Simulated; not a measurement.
# Zn5F, r2SCAN: a self-consistent calculation at fixed positions

Program: an electronic-structure code (development build), plane waves with its own PAW datasets. The cell is a known structure type with other elements put in, at an estimated volume. It was generated, and needn't be a real material.

## Input

Lengths are in Å, energies in eV and positions fractional. Keys for the starting density, mixing and convergence are left out.

```yaml
crystal:
  lattice:
    - [2.534062, 4.389124, 0.0]
    - [-2.534062, 4.389124, 0.0]
    - [0.0, 0.0, 4.023178]
  atoms:
    - { symbol: Zn, position: [0.3333, 0.3334, 0.0] }
    - { symbol: Zn, position: [0.6666, 0.6667, 0.0] }
    - { symbol: F, position: [0.0, 0.0, 0.0] }
    - { symbol: Zn, position: [0.5, 0.5, 0.5] }
    - { symbol: Zn, position: [0.5, 0.0, 0.5] }
    - { symbol: Zn, position: [0.0, 0.5, 0.5] }
kpoints:
  mp_grid: { grid: [4, 4, 5], shift: [0.0, 0.0, 0.5] }
magnetization:
  spin_polarized: false
scf:
  occupations: { method: fermi_dirac, width: 0.0765 }
  lower_state_search: "off"
hamiltonian:
  pseudopotentials: { kind: paw }
  xc: r2scan
basis:
  ecutwfc: 500
```

## Result

- Free energy: -17436.1053 eV per cell, -2906.0176 eV per atom (its zero depends on the PAW datasets)
- Energy extrapolated to zero smearing: -17436.0743 eV per cell
- Valence electrons: 67
- k-points at the start of the run: 21
- Spin: not polarised

Electrons near each atom are the smooth valence density's integral over a sphere (radii in Å: Zn 1.40, F 0.96). The spheres may overlap, only waves up to 11 Å⁻¹ are summed, and the values aren't ionic charges.

| Atom | Electrons |
|---|---|
| Zn 1 | 11.48 |
| Zn 2 | 11.48 |
| F 3 | 6.63 |
| Zn 4 | 11.59 |
| Zn 5 | 11.59 |
| Zn 6 | 11.59 |

Long-wave Fourier components of the smooth valence density, as its integral over the cell times exp(-iG·r), in electrons:

| h k l | d, Å | Re | Im |
|---|---|---|---|
| 0 1 0 | 4.389 | -13.5 | 0.00 |
| 1 0 0 | 4.389 | -13.5 | 0.00 |
| 1 1 0 | 4.389 | -13.5 | 0.00 |
| 0 0 1 | 4.023 | -3.30 | 0.00 |
| 0 1 1 | 2.966 | 5.58 | 0.00 |
| 0 1 -1 | 2.966 | 5.58 | 0.00 |
| 1 0 1 | 2.966 | 5.58 | 0.00 |
| 1 0 -1 | 2.966 | 5.58 | 0.00 |
| 1 1 1 | 2.966 | 5.58 | 0.00 |
| 1 1 -1 | 2.966 | 5.58 | 0.00 |
| 1 -1 0 | 2.534 | 12.8 | 0.01 |
| 1 2 0 | 2.534 | 12.8 | 0.00 |
| 2 1 0 | 2.534 | 12.8 | 0.00 |
| 0 2 0 | 2.195 | 18.2 | 0.00 |

This state isn't known to be the ground state.
